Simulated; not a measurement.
# O4Mo2, r2SCAN: a self-consistent calculation at fixed positions

Program: an electronic-structure code (development build), plane waves with its own PAW datasets. The cell is strained, with displaced atoms. It was generated, and needn't be a real material.

## Input

Lengths are in Å, energies in eV and positions fractional. Keys for the starting density, mixing and convergence are left out.

```yaml
crystal:
  lattice:
    - [4.8577, 0.000339, 0.004764]
    - [0.000339, 4.832627, 0.005318]
    - [0.002765, 0.003087, 2.815965]
  atoms:
    - { symbol: O, position: [0.309969, 0.30819, 0.009837] }
    - { symbol: O, position: [0.185337, 0.807028, 0.479368] }
    - { symbol: O, position: [0.700394, 0.696916, 0.988547] }
    - { symbol: O, position: [0.810673, 0.194335, 0.519431] }
    - { symbol: Mo, position: [0.00595, 0.001015, 0.983874] }
    - { symbol: Mo, position: [0.50953, 0.501752, 0.520749] }
kpoints:
  mp_grid: { grid: [4, 4, 6], shift: [0.5, 0.0, 0.5] }
magnetization:
  spin_polarized: false
scf:
  occupations: { method: fermi_dirac }
  lower_state_search: "off"
hamiltonian:
  pseudopotentials: { kind: paw }
  xc: r2scan
basis:
  ecutwfc: 500
```

## Result

- Free energy: -12209.9741 eV per cell, -2034.9957 eV per atom (its zero depends on the PAW datasets)
- Energy extrapolated to zero smearing: -12209.9016 eV per cell
- Valence electrons: 52
- k-points at the start of the run: 48
- Spin: not polarised

Electrons near each atom are the smooth valence density's integral over a sphere (radii in Å: O 0.95, Mo 1.40). The spheres may overlap, only waves up to 11 Å⁻¹ are summed, and the values aren't ionic charges.

| Atom | Electrons |
|---|---|
| O 1 | 5.84 |
| O 2 | 5.87 |
| O 3 | 5.86 |
| O 4 | 5.86 |
| Mo 5 | 13.60 |
| Mo 6 | 13.44 |

Long-wave Fourier components of the smooth valence density, as the integral over the cell of the density times exp(-iG·r), in electrons:

| h k l | d, Å | Re | Im |
|---|---|---|---|
| 1 0 0 | 4.858 | 0.51 | 0.41 |
| 0 1 0 | 4.833 | 0.04 | 0.08 |
| 1 1 0 | 3.426 | 19.2 | -0.53 |
| 1 -1 0 | 3.426 | 19.6 | -0.97 |
| 0 0 1 | 2.816 | 0.07 | 1.67 |
| 1 0 1 | 2.438 | 4.99 | -0.72 |
| 0 1 1 | 2.435 | 7.05 | -0.24 |
| 1 0 -1 | 2.434 | 7.77 | -0.34 |
| 0 1 -1 | 2.431 | 6.19 | 0.14 |
| 2 0 0 | 2.429 | 0.69 | -0.93 |
| 0 2 0 | 2.416 | 0.35 | 0.03 |
| 1 1 1 | 2.179 | -11.4 | 1.45 |
| 1 -1 -1 | 2.175 | 12.1 | -1.16 |
| 1 -1 1 | 2.175 | 11.1 | 1.29 |

This state isn't known to be the ground state.
